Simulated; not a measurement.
# Na4Br4, revPBE: a self-consistent calculation at fixed positions

Program: an electronic-structure code (development build), plane waves with its own PAW datasets. The cell is a known structure type with other elements put in, then strained and with its atoms displaced. It was generated, and needn't be a real material.

## Input

Lengths are in Å, energies in eV and positions fractional. Keys for the starting density, mixing and convergence are left out.

```yaml
crystal:
  lattice:
    - [6.420988, -0.050203, 0.049273]
    - [-0.050257, 6.412425, 0.001752]
    - [0.049903, 0.000197, 6.544143]
  atoms:
    - { symbol: Na, position: [0.246515, 0.262045, 0.274833] }
    - { symbol: Na, position: [0.779338, 0.77997, 0.218859] }
    - { symbol: Na, position: [0.254934, 0.673658, 0.69818] }
    - { symbol: Na, position: [0.783817, 0.220857, 0.735811] }
    - { symbol: Br, position: [0.563292, 0.49481, 0.013131] }
    - { symbol: Br, position: [0.405204, 0.964088, 0.563101] }
    - { symbol: Br, position: [0.002501, 0.501107, 0.511] }
    - { symbol: Br, position: [0.00344, 0.055518, 0.986508] }
kpoints:
  mp_grid: { grid: [3, 3, 3], shift: [0.5, 0.5, 0.5] }
magnetization:
  spin_polarized: false
scf:
  occupations: { method: fermi_dirac }
  lower_state_search: "off"
hamiltonian:
  pseudopotentials: { kind: paw }
  xc: revpbe
basis:
  ecutwfc: 420
```

## Result

- Free energy: -17114.5218 eV per cell, -2139.3152 eV per atom (its zero depends on the PAW datasets)
- Energy extrapolated to zero smearing: -17114.5218 eV per cell
- Valence electrons: 64
- k-points at the start of the run: 14
- Spin: not polarised

Electrons near each atom are the smooth valence density's integral over a sphere (radii in Å: Na 1.40, Br 1.40). The spheres may overlap, only waves up to 11 Å⁻¹ are summed, and the values aren't ionic charges.

| Atom | Electrons |
|---|---|
| Na 1 | 8.26 |
| Na 2 | 8.25 |
| Na 3 | 8.69 |
| Na 4 | 8.38 |
| Br 5 | 6.13 |
| Br 6 | 6.19 |
| Br 7 | 6.23 |
| Br 8 | 6.18 |

Long-wave Fourier components of the smooth valence density, as the integral over the cell of the density times exp(-iG·r), in electrons:

| h k l | d, Å | Re | Im |
|---|---|---|---|
| 0 0 1 | 6.544 | -2.49 | 2.56 |
| 1 0 0 | 6.420 | 4.57 | -1.59 |
| 0 1 0 | 6.412 | -1.84 | -1.76 |
| 1 0 1 | 4.618 | 0.26 | 8.36 |
| 0 1 1 | 4.581 | 2.14 | -2.22 |
| 0 1 -1 | 4.579 | 1.00 | -1.41 |
| 1 -1 0 | 4.573 | 1.09 | 5.16 |
| 1 0 -1 | 4.548 | -1.44 | 9.51 |
| 1 1 0 | 4.502 | 0.69 | -0.93 |
| 1 -1 1 | 3.767 | 13.2 | -28.9 |
| 1 -1 -1 | 3.730 | 23.1 | 27.8 |
| 1 1 1 | 3.728 | 12.7 | 24.7 |
| 1 1 -1 | 3.690 | 9.89 | -26.1 |
| 0 0 2 | 3.272 | -12.7 | -8.80 |

This state isn't known to be the ground state.
